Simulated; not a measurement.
# Rb4Se6Ge2, PBE: a self-consistent calculation at fixed positions

Program: an electronic-structure code (development build), plane waves with its own PAW datasets. The cell matches entry 8104146 of the Crystallography Open Database, at 1.003 times its volume per atom.

## Input

Lengths are in Å, energies in eV and positions fractional. Keys for the starting density, mixing and convergence are left out.

```yaml
crystal:
  lattice:
    - [0.0, 7.139354, 0.0]
    - [6.948685, -3.569677, 0.0]
    - [-1.301588, 3.569677, -8.244288]
  atoms:
    - { symbol: Rb, position: [0.8099, 0.4377, 0.8179] }
    - { symbol: Rb, position: [0.1901, 0.5623, 0.1821] }
    - { symbol: Se, position: [0.1117, 0.8156, 0.5922] }
    - { symbol: Se, position: [0.8883, 0.1844, 0.4078] }
    - { symbol: Ge, position: [0.1197, 0.054, 0.8146] }
    - { symbol: Ge, position: [0.8803, 0.946, 0.1854] }
    - { symbol: Se, position: [0.2864, 0.0, 0.0] }
    - { symbol: Se, position: [0.7136, 0.0, 0.0] }
    - { symbol: Rb, position: [0.586, 0.8029, 0.6309] }
    - { symbol: Rb, position: [0.414, 0.1971, 0.3691] }
    - { symbol: Se, position: [0.2984, 0.372, 0.7752] }
    - { symbol: Se, position: [0.7016, 0.628, 0.2248] }
kpoints:
  mp_grid: { grid: [3, 3, 3], shift: [0.0, 0.5, 0.0] }
magnetization:
  spin_polarized: false
scf:
  occupations: { method: fermi_dirac }
  lower_state_search: "off"
hamiltonian:
  pseudopotentials: { kind: paw }
  xc: pbe
basis:
  ecutwfc: 420
```

## Result

- Free energy: -54483.8647 eV per cell, -4540.3221 eV per atom (its zero depends on the PAW datasets)
- Energy extrapolated to zero smearing: -54483.8623 eV per cell
- Valence electrons: 160
- k-points at the start of the run: 10
- Spin: not polarised

Electrons near each atom are the smooth valence density's integral over a sphere (radii in Å: Rb 1.40, Se 1.40, Ge 1.40). The spheres may overlap, only waves up to 11 Å⁻¹ are summed, and the values aren't ionic charges.

| Atom | Electrons |
|---|---|
| Rb 1 | 7.45 |
| Rb 2 | 7.45 |
| Se 3 | 15.06 |
| Se 4 | 15.06 |
| Ge 5 | 13.01 |
| Ge 6 | 13.01 |
| Se 7 | 14.95 |
| Se 8 | 14.95 |
| Rb 9 | 7.44 |
| Rb 10 | 7.44 |
| Se 11 | 15.07 |
| Se 12 | 15.07 |

Long-wave Fourier components of the smooth valence density, as its integral over the cell times exp(-iG·r), in electrons:

| h k l | d, Å | Re | Im |
|---|---|---|---|
| 0 0 1 | 8.244 | 15.8 | 0.00 |
| 0 1 0 | 6.864 | 35.9 | 0.00 |
| 1 0 0 | 6.061 | 18.1 | 0.00 |
| 1 -1 1 | 6.061 | 18.1 | 0.00 |
| 1 0 1 | 5.775 | 26.8 | 0.00 |
| 1 -1 0 | 5.775 | 26.8 | 0.00 |
| 0 1 -1 | 5.733 | 7.75 | 0.00 |
| 0 1 1 | 4.912 | 24.4 | 0.00 |
| 1 0 -1 | 4.308 | -42.7 | 0.00 |
| 1 -1 2 | 4.308 | -42.7 | 0.00 |
| 0 0 2 | 4.122 | -11.9 | 0.00 |
| 1 0 2 | 4.011 | -2.57 | 0.00 |
| 1 -1 -1 | 4.011 | -2.57 | 0.00 |
| 1 1 0 | 3.865 | 6.52 | 0.00 |

This state isn't known to be the ground state.
